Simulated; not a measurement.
# Si2C2Cu2, r2SCAN: a self-consistent calculation at fixed positions

Program: an electronic-structure code (development build), plane waves with its own PAW datasets. The cell is a known structure type with other elements put in, at an estimated volume. It was generated, and needn't be a real material.

## Input

Lengths are in Å, energies in eV and positions fractional. Keys for the starting density, mixing and convergence are left out.

```yaml
crystal:
  lattice:
    - [3.627085, 0.0, 0.0]
    - [-1.813543, 3.141149, 0.0]
    - [0.0, 0.0, 6.292563]
  atoms:
    - { symbol: Si, position: [0.3333, 0.6667, 0.75] }
    - { symbol: Si, position: [0.6666, 0.3333, 0.25] }
    - { symbol: C, position: [0.0, 0.0, 0.0] }
    - { symbol: C, position: [0.0, 0.0, 0.5] }
    - { symbol: Cu, position: [0.3333, 0.6667, 0.25] }
    - { symbol: Cu, position: [0.6666, 0.3333, 0.75] }
kpoints:
  mp_grid: { grid: [6, 6, 3], shift: [0.0, 0.0, 0.0] }
magnetization:
  spin_polarized: false
scf:
  occupations: { method: cold, width: 0.1388 }
  lower_state_search: "off"
hamiltonian:
  pseudopotentials: { kind: paw }
  xc: r2scan
basis:
  ecutwfc: 500
```

## Result

- Free energy: -15031.6273 eV per cell, -2505.2712 eV per atom (its zero depends on the PAW datasets)
- Energy extrapolated to zero smearing: -15031.6211 eV per cell
- Valence electrons: 54
- k-points at the start of the run: 26
- Spin: not polarised

Electrons near each atom are the smooth valence density's integral over a sphere (radii in Å: Si 1.40, C 1.06, Cu 1.40). The spheres may overlap, only waves up to 11 Å⁻¹ are summed, and the values aren't ionic charges.

| Atom | Electrons |
|---|---|
| Si 1 | 3.94 |
| Si 2 | 3.94 |
| C 3 | 3.25 |
| C 4 | 3.25 |
| Cu 5 | 19.20 |
| Cu 6 | 19.20 |

Long-wave Fourier components of the smooth valence density, as its integral over the cell times exp(-iG·r), in electrons:

| h k l | d, Å | Re | Im |
|---|---|---|---|
| 0 0 2 | 3.146 | -27.4 | 0.00 |
| 0 1 0 | 3.141 | -11.2 | 0.00 |
| 1 0 0 | 3.141 | -11.2 | 0.00 |
| 1 -1 0 | 3.141 | -11.2 | 0.00 |
| 0 1 1 | 2.810 | 23.0 | 0.00 |
| 0 1 -1 | 2.810 | -23.0 | 0.00 |
| 1 0 1 | 2.810 | -23.0 | -0.01 |
| 1 0 -1 | 2.810 | 23.0 | 0.01 |
| 1 -1 1 | 2.810 | 23.0 | 0.01 |
| 1 -1 -1 | 2.810 | -23.0 | -0.01 |
| 0 1 2 | 2.223 | 15.3 | 0.00 |
| 0 1 -2 | 2.223 | 15.3 | 0.00 |
| 1 -1 2 | 2.223 | 15.4 | 0.00 |
| 1 -1 -2 | 2.223 | 15.4 | 0.00 |

This state isn't known to be the ground state.
